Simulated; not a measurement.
# ReO3, a composed functional: a self-consistent calculation at fixed positions

Program: an electronic-structure code (development build), plane waves with its own PAW datasets. The cell matches entry 1537890 of the Crystallography Open Database, at 0.969 times its volume per atom.

## Input

Lengths are in Å, energies in eV and positions fractional. Keys for the starting density, mixing and convergence are left out.

```yaml
crystal:
  lattice:
    - [3.70852846, 0.0, 0.0]
    - [0.0, 3.70852846, 0.0]
    - [0.0, 0.0, 3.70852846]
  atoms:
    - { symbol: Re, position: [0.0, 0.0, 0.0] }
    - { symbol: O, position: [0.5, 0.0, 0.0] }
    - { symbol: O, position: [0.0, 0.5, 0.0] }
    - { symbol: O, position: [0.0, 0.0, 0.5] }
kpoints:
  mp_grid: { grid: [5, 5, 5], shift: [0.5, 0.5, 0.5] }
magnetization:
  spin_polarized: false
scf:
  occupations: { method: fermi_dirac }
  lower_state_search: "off"
hamiltonian:
  pseudopotentials: { kind: paw }
  xc: { exchange: pbe, correlation: pbe }
basis:
  ecutwfc: 420
```

## Result

- Free energy: -12569.6869 eV per cell, -3142.4217 eV per atom (its zero depends on the PAW datasets)
- Energy extrapolated to zero smearing: -12569.6775 eV per cell
- Valence electrons: 33
- k-points at the start of the run: 10
- Spin: not polarised

Electrons near each atom are the smooth valence density's integral over a sphere (radii in Å: Re 1.40, O 0.95). The spheres may overlap, only waves up to 11 Å⁻¹ are summed, and the values aren't ionic charges.

| Atom | Electrons |
|---|---|
| Re 1 | 15.25 |
| O 2 | 5.85 |
| O 3 | 5.85 |
| O 4 | 5.85 |

Long-wave Fourier components of the smooth valence density, as its integral over the cell times exp(-iG·r), in electrons:

| h k l | d, Å | Re | Im |
|---|---|---|---|
| 0 0 1 | 3.708 | 14.5 | 0.00 |
| 0 1 0 | 3.708 | 14.5 | 0.00 |
| 1 0 0 | 3.708 | 14.5 | 0.00 |
| 0 1 1 | 2.622 | 2.80 | 0.00 |
| 0 1 -1 | 2.622 | 2.80 | 0.00 |
| 1 0 1 | 2.622 | 2.80 | 0.00 |
| 1 0 -1 | 2.622 | 2.80 | 0.00 |
| 1 1 0 | 2.622 | 2.80 | 0.00 |
| 1 -1 0 | 2.622 | 2.80 | 0.00 |
| 1 1 1 | 2.141 | -4.75 | 0.00 |
| 1 1 -1 | 2.141 | -4.75 | 0.00 |
| 1 -1 1 | 2.141 | -4.75 | 0.00 |
| 1 -1 -1 | 2.141 | -4.75 | 0.00 |
| 0 0 2 | 1.854 | 12.1 | 0.00 |

This state isn't known to be the ground state.
